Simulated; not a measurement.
# B2U, revPBE +U: a self-consistent calculation at fixed positions

Program: an electronic-structure code (development build), plane waves with its own PAW datasets. The cell is a known structure type with other elements put in, at an estimated volume. It was generated, and needn't be a real material.

## Input

Lengths are in Å, energies in eV and positions fractional. Keys for the starting density, mixing and convergence are left out.

```yaml
crystal:
  lattice:
    - [1.705222, 2.953526, 0.0]
    - [-1.705222, 2.953526, 0.0]
    - [0.0, 0.0, 3.653573]
  atoms:
    - { symbol: B, position: [0.3333, 0.3334, 0.5] }
    - { symbol: B, position: [0.6666, 0.6667, 0.5] }
    - { symbol: U, position: [0.0, 0.0, 0.0] }
kpoints:
  mp_grid: { grid: [6, 6, 5], shift: [0.0, 0.0, 0.5] }
magnetization:
  spin_polarized: false
scf:
  occupations: { method: fermi_dirac, width: 0.0156 }
hamiltonian:
  pseudopotentials: { kind: paw }
  xc: revpbe
  hubbard: { projectors: atomic, sites: [{ species: U, l: f, u_eff: 3.92 }] }
basis:
  ecutwfc: 420
```

## Result

- Free energy: -14414.6373 eV per cell, -4804.8791 eV per atom (its zero depends on the PAW datasets)
- Energy extrapolated to zero smearing: -14414.6370 eV per cell
- Valence electrons: 20
- k-points at the start of the run: 92 (the crystal's symmetry wasn't imposed)
- Spin: not polarised

Electrons near each atom are the smooth valence density's integral over a sphere (radii in Å: B 1.15, U 1.40). The spheres may overlap, only waves up to 11 Å⁻¹ are summed, and the values aren't ionic charges.

| Atom | Electrons |
|---|---|
| B 1 | 2.99 |
| B 2 | 2.99 |
| U 3 | 11.02 |

Eigenvalues of the Hubbard occupation matrices (for one spin):

- U 3 5f: 0.03 0.06 0.07 0.07 0.08 0.13 0.90

Long-wave Fourier components of the smooth valence density, as the integral over the cell of the density times exp(-iG·r), in electrons:

| h k l | d, Å | Re | Im |
|---|---|---|---|
| 0 0 1 | 3.654 | 3.63 | 0.00 |
| 0 1 0 | 2.954 | 3.81 | 0.00 |
| 1 0 0 | 2.954 | 3.82 | 0.00 |
| 1 1 0 | 2.954 | 3.82 | 0.00 |
| 0 1 1 | 2.297 | 3.77 | 0.00 |
| 0 1 -1 | 2.297 | 3.77 | 0.00 |
| 1 0 1 | 2.297 | 3.76 | 0.00 |
| 1 0 -1 | 2.297 | 3.77 | 0.00 |
| 1 1 1 | 2.297 | 3.76 | 0.00 |
| 1 1 -1 | 2.297 | 3.77 | 0.00 |
| 0 0 2 | 1.827 | 1.70 | 0.00 |
| 1 -1 0 | 1.705 | 1.13 | 0.00 |
| 1 2 0 | 1.705 | 1.13 | 0.00 |
| 2 1 0 | 1.705 | 1.33 | 0.00 |

This state isn't known to be the ground state.
